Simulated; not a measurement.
# Ga2Na2As4K4, PBE: a self-consistent calculation at fixed positions

Program: an electronic-structure code (development build), plane waves with its own PAW datasets. The cell is disordered. It was generated, and needn't be a real material.

## Input

Lengths are in Å, energies in eV and positions fractional. Keys for the starting density, mixing and convergence are left out.

```yaml
crystal:
  lattice:
    - [7.125315, 1.518221, 0.141311]
    - [-1.09407, 7.777383, -0.417018]
    - [1.439841, -0.34421, 6.66253]
  atoms:
    - { symbol: Ga, position: [0.613227, 0.885426, 0.288977] }
    - { symbol: Ga, position: [0.97359, 0.232192, 0.853095] }
    - { symbol: Na, position: [0.179442, 0.512538, 0.863855] }
    - { symbol: Na, position: [0.885994, 0.986316, 0.533758] }
    - { symbol: As, position: [0.149037, 0.673752, 0.502638] }
    - { symbol: As, position: [0.273871, 0.971356, 0.431627] }
    - { symbol: As, position: [0.848531, 0.471209, 0.672314] }
    - { symbol: As, position: [0.747753, 0.433523, 0.166257] }
    - { symbol: K, position: [0.519658, 0.772827, 0.731126] }
    - { symbol: K, position: [0.523808, 0.27141, 0.530773] }
    - { symbol: K, position: [0.135097, 0.297694, 0.265416] }
    - { symbol: K, position: [0.984115, 0.896668, 0.994637] }
kpoints:
  mp_grid: { grid: [3, 3, 3], shift: [0.5, 0.5, 0.0] }
magnetization:
  spin_polarized: false
scf:
  occupations: { method: fermi_dirac }
  lower_state_search: "off"
hamiltonian:
  pseudopotentials: { kind: paw }
  xc: pbe
basis:
  ecutwfc: 420
```

## Result

- Free energy: -36113.9494 eV per cell, -3009.4958 eV per atom (its zero depends on the PAW datasets)
- Energy extrapolated to zero smearing: -36113.8756 eV per cell
- Valence electrons: 140
- k-points at the start of the run: 14
- Spin: not polarised

Electrons near each atom are the smooth valence density's integral over a sphere (radii in Å: Ga 1.40, Na 1.40, As 1.40, K 1.40). The spheres may overlap, only waves up to 11 Å⁻¹ are summed, and the values aren't ionic charges.

| Atom | Electrons |
|---|---|
| Ga 1 | 11.83 |
| Ga 2 | 11.92 |
| Na 3 | 8.31 |
| Na 4 | 8.35 |
| As 5 | 13.85 |
| As 6 | 14.01 |
| As 7 | 13.86 |
| As 8 | 13.74 |
| K 9 | 7.85 |
| K 10 | 7.89 |
| K 11 | 7.90 |
| K 12 | 7.88 |

Long-wave Fourier components of the smooth valence density, as its integral over the cell times exp(-iG·r), in electrons:

| h k l | d, Å | Re | Im |
|---|---|---|---|
| 0 1 0 | 7.758 | -4.82 | 1.23 |
| 1 0 0 | 7.081 | 24.1 | 5.17 |
| 0 0 1 | 6.591 | -25.7 | 2.21 |
| 1 1 0 | 5.512 | -0.63 | -21.5 |
| 1 0 1 | 5.482 | 10.4 | 30.0 |
| 0 1 -1 | 5.441 | -14.4 | 1.72 |
| 1 -1 0 | 4.987 | -21.5 | 0.87 |
| 0 1 1 | 4.689 | -11.2 | -27.3 |
| 1 -1 1 | 4.579 | 3.97 | 10.4 |
| 1 1 1 | 4.382 | -0.54 | -0.38 |
| 1 0 -1 | 4.358 | 8.48 | -2.96 |
| 1 1 -1 | 4.090 | 1.45 | -15.1 |
| 0 2 0 | 3.879 | 13.4 | 27.7 |
| 0 2 -1 | 3.586 | -23.1 | 11.6 |

This state isn't known to be the ground state.
